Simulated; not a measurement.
# Ru2Pt6Na2, r2SCAN: a self-consistent calculation at fixed positions

Program: an electronic-structure code (development build), plane waves with its own PAW datasets. The cell is a known structure type with other elements put in, at an estimated volume. It was generated, and needn't be a real material.

## Input

Lengths are in Å, energies in eV and positions fractional. Keys for the starting density, mixing and convergence are left out.

```yaml
crystal:
  lattice:
    - [2.86236, 4.95775, 0.0]
    - [-2.86236, 4.95775, 0.0]
    - [0.0, 0.0, 5.680342]
  atoms:
    - { symbol: Ru, position: [0.3333, 0.3334, 0.5] }
    - { symbol: Ru, position: [0.6666, 0.6667, 0.5] }
    - { symbol: Pt, position: [0.5, 0.5, 0.2422] }
    - { symbol: Pt, position: [0.5, 0.0, 0.2422] }
    - { symbol: Pt, position: [0.0, 0.5, 0.2422] }
    - { symbol: Pt, position: [0.0, 0.5, 0.7578] }
    - { symbol: Pt, position: [0.5, 0.0, 0.7578] }
    - { symbol: Pt, position: [0.5, 0.5, 0.7578] }
    - { symbol: Na, position: [0.0, 0.0, 0.0] }
    - { symbol: Na, position: [0.0, 0.0, 0.5] }
kpoints:
  mp_grid: { grid: [4, 4, 3], shift: [0.0, 0.0, 0.0] }
magnetization:
  spin_polarized: false
scf:
  occupations: { method: fermi_dirac, width: 0.015 }
  lower_state_search: "off"
hamiltonian:
  pseudopotentials: { kind: paw }
  xc: r2scan
basis:
  ecutwfc: 500
```

## Result

- Free energy: -89968.0257 eV per cell, -8996.8026 eV per atom (its zero depends on the PAW datasets)
- Energy extrapolated to zero smearing: -89968.0229 eV per cell
- Valence electrons: 158
- k-points at the start of the run: 14
- Spin: not polarised

Electrons near each atom are the smooth valence density's integral over a sphere (radii in Å: Ru 1.40, Pt 1.40, Na 1.40). The spheres may overlap, only waves up to 11 Å⁻¹ are summed, and the values aren't ionic charges.

| Atom | Electrons |
|---|---|
| Ru 1 | 17.25 |
| Ru 2 | 17.25 |
| Pt 3 | 17.60 |
| Pt 4 | 17.59 |
| Pt 5 | 17.59 |
| Pt 6 | 17.59 |
| Pt 7 | 17.59 |
| Pt 8 | 17.60 |
| Na 9 | 8.34 |
| Na 10 | 8.35 |

Long-wave Fourier components of the smooth valence density, as its integral over the cell times exp(-iG·r), in electrons:

| h k l | d, Å | Re | Im |
|---|---|---|---|
| 0 0 1 | 5.680 | -22.8 | 0.00 |
| 0 1 0 | 4.958 | -27.1 | 0.00 |
| 1 0 0 | 4.958 | -27.1 | 0.00 |
| 1 1 0 | 4.958 | -27.0 | 0.00 |
| 0 1 1 | 3.735 | 10.2 | 0.00 |
| 0 1 -1 | 3.735 | 10.2 | 0.00 |
| 1 0 1 | 3.735 | 10.2 | 0.00 |
| 1 0 -1 | 3.735 | 10.2 | 0.00 |
| 1 1 1 | 3.735 | 10.2 | 0.00 |
| 1 1 -1 | 3.735 | 10.2 | 0.00 |
| 1 -1 0 | 2.862 | 10.4 | 0.01 |
| 1 2 0 | 2.862 | 10.4 | -0.01 |
| 2 1 0 | 2.862 | 10.4 | 0.01 |
| 0 0 2 | 2.840 | -30.4 | 0.00 |

This state isn't known to be the ground state.
